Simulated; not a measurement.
# O7Be4Te, revPBE: a self-consistent calculation at fixed positions

Program: an electronic-structure code (development build), plane waves with its own PAW datasets. The cell is a slab in vacuum. It was generated, and needn't be a real material.

## Input

Lengths are in Å, energies in eV and positions fractional. Keys for the starting density, mixing and convergence are left out.

```yaml
crystal:
  lattice:
    - [5.472888, 0.0, 0.0]
    - [-2.868015, 4.530294, 0.0]
    - [0.0, 0.0, 12.561278]
  atoms:
    - { symbol: O, position: [0.043107, 0.961734, 0.301141] }
    - { symbol: O, position: [0.874981, 0.151028, 0.130261] }
    - { symbol: O, position: [0.042707, 0.444773, 0.302888] }
    - { symbol: O, position: [0.541529, 0.434853, 0.298512] }
    - { symbol: O, position: [0.375498, 0.10547, 0.129266] }
    - { symbol: O, position: [0.886034, 0.629843, 0.138805] }
    - { symbol: O, position: [0.530981, 0.963846, 0.308902] }
    - { symbol: Be, position: [0.888583, 0.645164, 0.25898] }
    - { symbol: Be, position: [0.388428, 0.106679, 0.255208] }
    - { symbol: Be, position: [0.706908, 0.285473, 0.086696] }
    - { symbol: Be, position: [0.889225, 0.128104, 0.261719] }
    - { symbol: Te, position: [0.051798, 0.964291, 0.04662] }
kpoints:
  mp_grid: { grid: [4, 4, 1], shift: [0.0, 0.5, 0.0] }
magnetization:
  spin_polarized: false
scf:
  occupations: { method: cold, width: 0.025 }
  lower_state_search: "off"
hamiltonian:
  pseudopotentials: { kind: paw }
  xc: revpbe
basis:
  ecutwfc: 420
```

## Result

- Free energy: -11338.1883 eV per cell, -944.8490 eV per atom (its zero depends on the PAW datasets)
- Energy extrapolated to zero smearing: -11338.1884 eV per cell
- Valence electrons: 66
- k-points at the start of the run: 8
- Spin: not polarised

Electrons near each atom are the smooth valence density's integral over a sphere (radii in Å: O 0.95, Be 1.31, Te 1.40). The spheres may overlap, only waves up to 11 Å⁻¹ are summed, and the values aren't ionic charges.

| Atom | Electrons |
|---|---|
| O 1 | 5.82 |
| O 2 | 5.80 |
| O 3 | 5.52 |
| O 4 | 5.52 |
| O 5 | 5.92 |
| O 6 | 5.87 |
| O 7 | 5.52 |
| Be 8 | 4.89 |
| Be 9 | 5.12 |
| Be 10 | 3.78 |
| Be 11 | 4.59 |
| Te 12 | 14.63 |

Long-wave Fourier components of the smooth valence density, as the integral over the cell of the density times exp(-iG·r), in electrons:

| h k l | d, Å | Re | Im |
|---|---|---|---|
| 0 0 1 | 12.561 | 19.6 | -46.6 |
| 0 0 2 | 6.281 | -11.8 | -11.1 |
| 1 -1 0 | 4.745 | 7.44 | -14.1 |
| 1 0 0 | 4.624 | 16.1 | 0.77 |
| 0 1 0 | 4.530 | 16.6 | -3.97 |
| 1 -1 1 | 4.439 | 0.47 | -10.7 |
| 1 -1 -1 | 4.439 | 16.0 | -8.78 |
| 1 0 1 | 4.339 | 15.3 | -7.43 |
| 1 0 -1 | 4.339 | 10.8 | 6.33 |
| 0 1 1 | 4.262 | 8.70 | -7.38 |
| 0 1 -1 | 4.262 | 17.0 | 6.34 |
| 0 0 3 | 4.187 | 12.6 | -5.07 |
| 1 -1 2 | 3.786 | -0.75 | -5.95 |
| 1 -1 -2 | 3.786 | 15.7 | 0.91 |

This state isn't known to be the ground state.
